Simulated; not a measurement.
# Ba2CuWO6, PBE: a self-consistent calculation at fixed positions

Program: an electronic-structure code (development build), plane waves with its own PAW datasets. The cell matches entry 1521256 of the Crystallography Open Database, at 0.982 times its volume per atom.

## Input

Lengths are in Å, energies in eV and positions fractional. Keys for the starting density, mixing and convergence are left out.

```yaml
crystal:
  lattice:
    - [0.0, 5.530684, 0.0]
    - [5.530684, 0.0, 0.0]
    - [2.765342, 2.765342, -4.292139]
  atoms:
    - { symbol: Ba, position: [0.75, 0.25, 0.5] }
    - { symbol: Ba, position: [0.25, 0.75, 0.5] }
    - { symbol: Cu, position: [0.0, 0.0, 0.0] }
    - { symbol: W, position: [0.5, 0.5, 0.0] }
    - { symbol: O, position: [0.238, 0.272, 0.0] }
    - { symbol: O, position: [0.272, 0.762, 0.0] }
    - { symbol: O, position: [0.762, 0.728, 0.0] }
    - { symbol: O, position: [0.728, 0.238, 0.0] }
    - { symbol: O, position: [0.28, 0.28, 0.44] }
    - { symbol: O, position: [0.72, 0.72, 0.56] }
kpoints:
  mp_grid: { grid: [4, 4, 4], shift: [0.0, 0.0, 0.0] }
magnetization:
  spin_polarized: false
scf:
  occupations: { method: fermi_dirac }
  lower_state_search: "off"
hamiltonian:
  pseudopotentials: { kind: paw }
  xc: pbe
basis:
  ecutwfc: 420
```

## Result

- Free energy: -32320.9790 eV per cell, -3232.0979 eV per atom (its zero depends on the PAW datasets)
- Energy extrapolated to zero smearing: -32320.9234 eV per cell
- Valence electrons: 89
- k-points at the start of the run: 14
- Spin: not polarised

Electrons near each atom are the smooth valence density's integral over a sphere (radii in Å: Ba 1.40, Cu 1.40, W 1.40, O 0.95). The spheres may overlap, only waves up to 11 Å⁻¹ are summed, and the values aren't ionic charges.

| Atom | Electrons |
|---|---|
| Ba 1 | 7.43 |
| Ba 2 | 7.43 |
| Cu 3 | 18.78 |
| W 4 | 13.70 |
| O 5 | 5.74 |
| O 6 | 5.74 |
| O 7 | 5.74 |
| O 8 | 5.74 |
| O 9 | 5.76 |
| O 10 | 5.76 |

Long-wave Fourier components of the smooth valence density, as its integral over the cell times exp(-iG·r), in electrons:

| h k l | d, Å | Re | Im |
|---|---|---|---|
| 0 1 0 | 4.649 | 3.82 | 0.00 |
| 0 1 1 | 4.649 | 3.82 | 0.00 |
| 1 0 0 | 4.649 | 3.82 | 0.00 |
| 1 0 1 | 4.649 | 3.82 | 0.00 |
| 0 0 1 | 4.292 | 26.0 | 0.00 |
| 1 1 1 | 3.911 | 24.8 | 0.00 |
| 1 -1 0 | 3.911 | 24.8 | 0.00 |
| 1 1 0 | 2.891 | 19.0 | 0.00 |
| 1 1 2 | 2.891 | 19.0 | 0.00 |
| 1 -1 1 | 2.891 | 19.0 | 0.00 |
| 1 -1 -1 | 2.891 | 19.0 | 0.00 |
| 0 2 1 | 2.765 | 18.2 | 0.00 |
| 2 0 1 | 2.765 | 18.2 | 0.00 |
| 0 1 2 | 2.541 | 11.3 | 0.00 |

This state isn't known to be the ground state.
